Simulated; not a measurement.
# K2Sb2O4, r2SCAN: a self-consistent calculation at fixed positions

Program: an electronic-structure code (development build), plane waves with its own PAW datasets. The cell is a known structure type with other elements put in, then strained and with its atoms displaced. It was generated, and needn't be a real material. It carries a charge of +1 e.

## Input

Lengths are in Å, energies in eV and positions fractional. Keys for the starting density, mixing and convergence are left out.

```yaml
crystal:
  lattice:
    - [4.025778, 4.728017, -0.160986]
    - [3.93606, -4.653632, 0.054433]
    - [2.957904, 0.13141, -4.570157]
  atoms:
    - { symbol: K, position: [0.644647, 0.354674, 0.752778], spin: 0.125 }
    - { symbol: K, position: [0.344869, 0.650541, 0.251069], spin: 0.125 }
    - { symbol: Sb, position: [0.062013, 0.922219, 0.744317], spin: 0.125 }
    - { symbol: Sb, position: [0.908795, 0.075736, 0.247877], spin: 0.125 }
    - { symbol: O, position: [0.779842, 0.878223, 0.713409], spin: 0.125 }
    - { symbol: O, position: [0.134958, 0.218478, 0.795274], spin: 0.125 }
    - { symbol: O, position: [0.218746, 0.138934, 0.273246], spin: 0.125 }
    - { symbol: O, position: [0.863365, 0.783045, 0.208968], spin: 0.125 }
kpoints:
  mp_grid: { grid: [4, 4, 4], shift: [0.0, 0.0, 0.5] }
magnetization:
  spin_polarized: true
scf:
  occupations: { method: fermi_dirac, width: 0.0375 }
hamiltonian:
  pseudopotentials: { kind: paw }
  xc: r2scan
basis:
  ecutwfc: 500
total_charge: 1.0
```

## Result

- Free energy: -18364.6586 eV per cell, -2295.5823 eV per atom (its zero depends on the PAW datasets)
- Energy extrapolated to zero smearing: -18364.6576 eV per cell
- Valence electrons: 71
- k-points at the start of the run: 32
- Spin: collinear, with every site's spin moment under 0.01 μB

Electrons near each atom are the smooth valence density's integral over a sphere (radii in Å: K 1.40, Sb 1.40, O 0.95). The spheres may overlap, only waves up to 11 Å⁻¹ are summed, and the values aren't ionic charges.

| Atom | Electrons |
|---|---|
| K 1 | 7.80 |
| K 2 | 7.79 |
| Sb 3 | 13.72 |
| Sb 4 | 13.60 |
| O 5 | 5.80 |
| O 6 | 5.73 |
| O 7 | 5.68 |
| O 8 | 5.77 |

Long-wave Fourier components of the smooth valence density, as the integral over the cell of the density times exp(-iG·r), in electrons:

| h k l | d, Å | Re | Im |
|---|---|---|---|
| 0 1 0 | 5.434 | 22.8 | -0.18 |
| 1 0 0 | 5.387 | 22.4 | 1.70 |
| 1 0 1 | 4.759 | -1.69 | 0.40 |
| 1 -1 0 | 4.686 | 27.7 | 1.53 |
| 0 1 1 | 4.572 | 1.52 | -0.73 |
| 0 0 1 | 4.527 | 0.67 | -0.15 |
| 1 1 1 | 3.893 | -0.91 | -0.07 |
| 1 -1 1 | 3.333 | 17.0 | 1.44 |
| 1 1 0 | 3.313 | 18.3 | 2.32 |
| 1 -1 -1 | 3.184 | -15.3 | -1.35 |
| 2 0 1 | 3.037 | 30.6 | 3.42 |
| 0 2 1 | 2.954 | -31.5 | 0.44 |
| 0 1 -1 | 2.917 | -2.63 | -0.67 |
| 1 0 -1 | 2.858 | 2.92 | -0.61 |

This state isn't known to be the ground state.
